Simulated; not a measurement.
# C3H7, a composed functional: a self-consistent calculation at fixed positions

Program: an electronic-structure code (development build), plane waves with its own PAW datasets. The system is an isolated atom, molecule or cluster in a periodic box.

## Input

Lengths are in Å, energies in eV and positions fractional. Keys for the starting density, mixing and convergence are left out.

```yaml
crystal:
  lattice:
    - [10.544845, 0.0, 0.0]
    - [0.0, 11.598925, 0.0]
    - [0.0, 0.0, 10.57859]
  atoms:
    - { symbol: C, position: [0.542172639, 0.610547315, 0.476810825], spin: 1.0 }
    - { symbol: C, position: [0.558385651, 0.475843024, 0.481437433] }
    - { symbol: C, position: [0.438580241, 0.430453454, 0.533386269] }
    - { symbol: H, position: [0.540248692, 0.643815732, 0.575903281] }
    - { symbol: H, position: [0.622907506, 0.655870487, 0.422298488] }
    - { symbol: H, position: [0.635881066, 0.459915687, 0.529138721] }
    - { symbol: H, position: [0.56789161, 0.456489092, 0.380114508] }
    - { symbol: H, position: [0.416349766, 0.480441952, 0.619885492] }
    - { symbol: H, position: [0.364118934, 0.427760377, 0.469291399] }
    - { symbol: H, position: [0.462250287, 0.344129513, 0.564279611] }
kpoints:
  mp_grid: { grid: [1, 1, 1], shift: [0.0, 0.0, 0.0] }
magnetization:
  spin_polarized: true
scf:
  occupations: { method: fermi_dirac }
hamiltonian:
  pseudopotentials: { kind: paw }
  xc: { exchange: r2scan, correlation: pbe }
basis:
  ecutwfc: 500
```

## Result

- Free energy: -866.6293 eV per cell, -86.6629 eV per atom (its zero depends on the PAW datasets)
- Energy extrapolated to zero smearing: -866.6293 eV per cell
- Valence electrons: 19
- k-points at the start of the run: 1
- Spin: collinear
- Total spin moment of the cell: about 1.0 μB

Electrons near each atom are the smooth valence density's integral over a sphere (radii in Å: C 1.06, H 0.66). The spheres may overlap, only waves up to 11 Å⁻¹ are summed, and the values aren't ionic charges. The spin moments are the program's own, from other spheres that don't overlap.

| Atom | Electrons | Spin moment, μB |
|---|---|---|
| C 1 | 4.09 | 0.19 |
| C 2 | 4.81 | 0.00 |
| C 3 | 4.78 | 0.00 |
| H 4 | 0.86 | 0.00 |
| H 5 | 0.81 | 0.00 |
| H 6 | 1.04 | 0.01 |
| H 7 | 0.88 | 0.00 |
| H 8 | 0.87 | 0.00 |
| H 9 | 0.95 | 0.00 |
| H 10 | 0.90 | 0.00 |

Long-wave Fourier components of the smooth valence density, as its integral over the cell times exp(-iG·r), in electrons:

| h k l | d, Å | Re | Im |
|---|---|---|---|
| 0 1 0 | 11.599 | -15.6 | 0.00 |
| 0 0 1 | 10.579 | -17.3 | 0.13 |
| 1 0 0 | 10.545 | -16.4 | 1.48 |
| 0 1 1 | 7.816 | 15.1 | -0.11 |
| 0 1 -1 | 7.816 | 13.4 | 0.09 |
| 1 1 0 | 7.802 | 11.5 | -1.20 |
| 1 -1 0 | 7.802 | 15.5 | -1.01 |
| 1 0 1 | 7.468 | 16.1 | -1.57 |
| 1 0 -1 | 7.468 | 13.7 | -1.19 |
| 1 1 1 | 6.279 | -12.1 | 1.26 |
| 1 1 -1 | 6.279 | -8.76 | 1.06 |
| 1 -1 1 | 6.279 | -14.4 | 1.07 |
| 1 -1 -1 | 6.279 | -13.8 | 0.82 |
| 0 2 0 | 5.800 | 8.18 | 1.25 |

This state isn't known to be the ground state.
